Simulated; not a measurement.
# P3Sb, PBE: a self-consistent calculation at fixed positions

Program: an electronic-structure code (development build), plane waves with its own PAW datasets. The cell is a crystal's, with a point defect. It was generated, and needn't be a real material.

## Input

Lengths are in Å, energies in eV and positions fractional. Keys for the starting density, mixing and convergence are left out.

```yaml
crystal:
  lattice:
    - [-3.410746, 0.039025, -0.053228]
    - [0.051641, -4.685322, -0.092212]
    - [1.789798, 0.091015, 5.543963]
  atoms:
    - { symbol: P, position: [0.098967, 0.937328, 0.169304] }
    - { symbol: P, position: [0.55499, 0.610534, 0.194478] }
    - { symbol: P, position: [0.983037, 0.075392, 0.838235] }
    - { symbol: Sb, position: [0.406488, 0.395283, 0.790424] }
kpoints:
  mp_grid: { grid: [6, 4, 3], shift: [0.0, 0.5, 0.0] }
magnetization:
  spin_polarized: false
scf:
  occupations: { method: fermi_dirac }
  lower_state_search: "off"
hamiltonian:
  pseudopotentials: { kind: paw }
  xc: pbe
basis:
  ecutwfc: 420
```

## Result

- Free energy: -8749.0530 eV per cell, -2187.2633 eV per atom (its zero depends on the PAW datasets)
- Energy extrapolated to zero smearing: -8749.0504 eV per cell
- Valence electrons: 30
- k-points at the start of the run: 36
- Spin: not polarised

Electrons near each atom are the smooth valence density's integral over a sphere (radii in Å: P 1.39, Sb 1.40). The spheres may overlap, only waves up to 11 Å⁻¹ are summed, and the values aren't ionic charges.

| Atom | Electrons |
|---|---|
| P 1 | 4.95 |
| P 2 | 4.63 |
| P 3 | 5.33 |
| Sb 4 | 13.52 |

Long-wave Fourier components of the smooth valence density, as its integral over the cell times exp(-iG·r), in electrons:

| h k l | d, Å | Re | Im |
|---|---|---|---|
| 0 0 1 | 5.512 | 7.98 | 8.52 |
| 0 1 0 | 4.682 | -5.80 | -5.30 |
| 0 1 -1 | 3.641 | -9.66 | 4.93 |
| 0 1 1 | 3.499 | 8.47 | -7.18 |
| 1 0 -1 | 3.286 | -5.20 | 3.90 |
| 1 0 0 | 3.228 | -6.00 | -5.51 |
| 0 0 2 | 2.756 | -9.59 | 3.24 |
| 1 -1 -1 | 2.703 | 4.25 | -7.12 |
| 1 -1 0 | 2.701 | 11.4 | -0.46 |
| 1 1 -1 | 2.676 | 10.6 | -0.76 |
| 1 1 0 | 2.616 | 5.61 | 5.59 |
| 1 0 -2 | 2.539 | 3.74 | 5.81 |
| 1 0 1 | 2.461 | 2.77 | -6.08 |
| 0 1 -2 | 2.418 | 1.24 | 5.76 |

This state isn't known to be the ground state.
